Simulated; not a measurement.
# Cl8Li6Co, RPBE +U: a self-consistent calculation at fixed positions

Program: an electronic-structure code (development build), plane waves with its own PAW datasets. The cell is strained, with displaced atoms. It was generated, and needn't be a real material.

## Input

Lengths are in Å, energies in eV and positions fractional. Keys for the starting density, mixing and convergence are left out.

```yaml
crystal:
  lattice:
    - [0.085349, 5.147505, 5.114376]
    - [5.126747, 0.105602, 5.094123]
    - [5.166909, 5.167414, 0.06544]
  atoms:
    - { symbol: Cl, position: [0.783303, 0.270872, 0.222349] }
    - { symbol: Cl, position: [0.291857, 0.74007, 0.187586] }
    - { symbol: Cl, position: [0.26857, 0.713716, 0.743258] }
    - { symbol: Cl, position: [0.75544, 0.255824, 0.769619] }
    - { symbol: Cl, position: [0.24191, 0.25475, 0.743363] }
    - { symbol: Cl, position: [0.815896, 0.741849, 0.220412] }
    - { symbol: Cl, position: [0.228788, 0.257867, 0.238149] }
    - { symbol: Cl, position: [0.760392, 0.770604, 0.687248] }
    - { symbol: Li, position: [0.538182, 0.044495, 0.939575] }
    - { symbol: Li, position: [0.526607, 0.030683, 0.436224] }
    - { symbol: Li, position: [0.039011, 0.520613, 0.470411] }
    - { symbol: Li, position: [0.01675, 0.5202, 0.976739] }
    - { symbol: Li, position: [0.500744, 0.487111, 0.014548] }
    - { symbol: Li, position: [0.972752, 0.058999, 0.44161] }
    - { symbol: Co, position: [0.026719, 0.996562, 0.96882] }
kpoints:
  mp_grid: { grid: [3, 3, 3], shift: [0.0, 0.5, 0.5] }
magnetization:
  spin_polarized: false
scf:
  occupations: { method: fermi_dirac, width: 0.0173 }
  lower_state_search: "off"
hamiltonian:
  pseudopotentials: { kind: paw }
  xc: rpbe
  hubbard:
    projectors: all-electron-ortho-atomic
    sites: [{ species: Co, l: d, u_eff: 3.34 }]
basis:
  ecutwfc: 420
```

## Result

- Free energy: -15049.0866 eV per cell, -1003.2724 eV per atom (its zero depends on the PAW datasets)
- Energy extrapolated to zero smearing: -15049.0823 eV per cell
- Valence electrons: 91
- k-points at the start of the run: 14
- Spin: not polarised

Electrons near each atom are the smooth valence density's integral over a sphere (radii in Å: Cl 1.28, Li 1.40, Co 1.39). The spheres may overlap, only waves up to 11 Å⁻¹ are summed, and the values aren't ionic charges.

| Atom | Electrons |
|---|---|
| Cl 1 | 6.31 |
| Cl 2 | 6.28 |
| Cl 3 | 6.25 |
| Cl 4 | 6.29 |
| Cl 5 | 6.28 |
| Cl 6 | 6.29 |
| Cl 7 | 6.32 |
| Cl 8 | 6.29 |
| Li 9 | 2.71 |
| Li 10 | 2.57 |
| Li 11 | 2.84 |
| Li 12 | 2.94 |
| Li 13 | 2.91 |
| Li 14 | 2.98 |
| Co 15 | 16.23 |

Eigenvalues of the Hubbard occupation matrices (for one spin):

- Co 15 3d: 0.24 0.62 0.99 0.99 0.99

Long-wave Fourier components of the smooth valence density, as its integral over the cell times exp(-iG·r), in electrons:

| h k l | d, Å | Re | Im |
|---|---|---|---|
| 1 1 1 | 5.980 | 17.5 | 0.47 |
| 0 0 1 | 5.878 | 18.1 | 1.95 |
| 1 0 0 | 5.848 | 18.3 | -2.39 |
| 0 1 0 | 5.817 | 12.4 | -1.30 |
| 1 0 1 | 5.103 | 11.0 | -4.33 |
| 0 1 1 | 5.103 | 9.48 | 2.69 |
| 1 1 0 | 5.071 | 10.9 | 0.65 |
| 1 1 2 | 3.653 | 9.31 | 4.83 |
| 2 1 1 | 3.627 | 9.83 | 0.49 |
| 1 2 1 | 3.612 | 10.0 | 2.96 |
| 1 0 -1 | 3.582 | 8.64 | -3.39 |
| 0 1 -1 | 3.567 | 9.26 | -2.88 |
| 1 -1 0 | 3.565 | 8.93 | 1.13 |
| 2 1 2 | 3.113 | 10.1 | 3.02 |

This state isn't known to be the ground state.
